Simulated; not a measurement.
# YGa4Dy2, r2SCAN +U: a self-consistent calculation at fixed positions

Program: an electronic-structure code (development build), plane waves with its own PAW datasets. The cell is a known structure type with other elements put in, at an estimated volume. It was generated, and needn't be a real material.

## Input

Lengths are in Å, energies in eV and positions fractional. Keys for the starting density, mixing and convergence are left out.

```yaml
crystal:
  lattice:
    - [-3.61653899, 3.61653899, 2.95487173]
    - [3.61653899, -3.61653899, 2.95487173]
    - [3.61653899, 3.61653899, -2.95487173]
  atoms:
    - { symbol: "Y", position: [0.0, 0.0, 0.0] }
    - { symbol: Ga, position: [0.303, 0.303, 0.606] }
    - { symbol: Ga, position: [0.303, 0.697, 0.0] }
    - { symbol: Ga, position: [0.697, 0.697, 0.394] }
    - { symbol: Ga, position: [0.697, 0.303, 0.0] }
    - { symbol: Dy, position: [0.75, 0.25, 0.5], spin: 5.0 }
    - { symbol: Dy, position: [0.25, 0.75, 0.5], spin: 5.0 }
kpoints:
  mp_grid: { grid: [4, 4, 4], shift: [0.0, 0.0, 0.0] }
magnetization:
  spin_polarized: true
scf:
  occupations: { method: fermi_dirac, width: 0.0867 }
hamiltonian:
  pseudopotentials: { kind: paw }
  xc: r2scan
  hubbard:
    projectors: all-electron-ortho-atomic
    sites: [{ species: Dy, l: f, u_eff: 7.05 }]
basis:
  ecutwfc: 500
```

## Result

- Free energy: -40260.3307 eV per cell, -5751.4758 eV per atom (its zero depends on the PAW datasets)
- Energy extrapolated to zero smearing: -40260.2861 eV per cell
- Valence electrons: 103
- k-points at the start of the run: 36 (the crystal's symmetry wasn't imposed)
- Spin: collinear
- Total spin moment of the cell: about 11.5 μB

Electrons near each atom are the smooth valence density's integral over a sphere (radii in Å: Y 1.40, Ga 1.40, Dy 1.40). The spheres may overlap, only waves up to 11 Å⁻¹ are summed, and the values aren't ionic charges. The spin moments are the program's own, from other spheres that don't overlap.

| Atom | Electrons | Spin moment, μB |
|---|---|---|
| Y 1 | 8.73 | 0.12 |
| Ga 2 | 12.03 | -0.01 |
| Ga 3 | 12.04 | -0.01 |
| Ga 4 | 12.03 | -0.01 |
| Ga 5 | 12.04 | -0.01 |
| Dy 6 | 17.89 | 5.30 |
| Dy 7 | 17.89 | 5.30 |

Long-wave Fourier components of the smooth valence density, as its integral over the cell times exp(-iG·r), in electrons:

| h k l | d, Å | Re | Im |
|---|---|---|---|
| 0 0 1 | 5.115 | -20.2 | 0.00 |
| 1 -1 0 | 5.115 | -20.2 | 0.00 |
| 0 1 0 | 4.576 | -6.69 | 0.00 |
| 0 1 -1 | 4.576 | -6.69 | 0.00 |
| 1 0 0 | 4.576 | -6.69 | 0.00 |
| 1 0 -1 | 4.576 | -6.69 | 0.00 |
| 1 -1 1 | 3.616 | 2.94 | 0.00 |
| 1 -1 -1 | 3.616 | 2.94 | 0.00 |
| 1 1 -1 | 2.955 | 16.9 | 0.00 |
| 0 1 1 | 2.837 | 13.9 | 0.00 |
| 0 1 -2 | 2.837 | 13.9 | 0.00 |
| 1 0 1 | 2.837 | 13.9 | 0.00 |
| 1 0 -2 | 2.837 | 13.9 | 0.00 |
| 1 -2 0 | 2.837 | 13.9 | 0.00 |

This state isn't known to be the ground state. An open f shell has many self-consistent states, and a run often ends in a higher one.
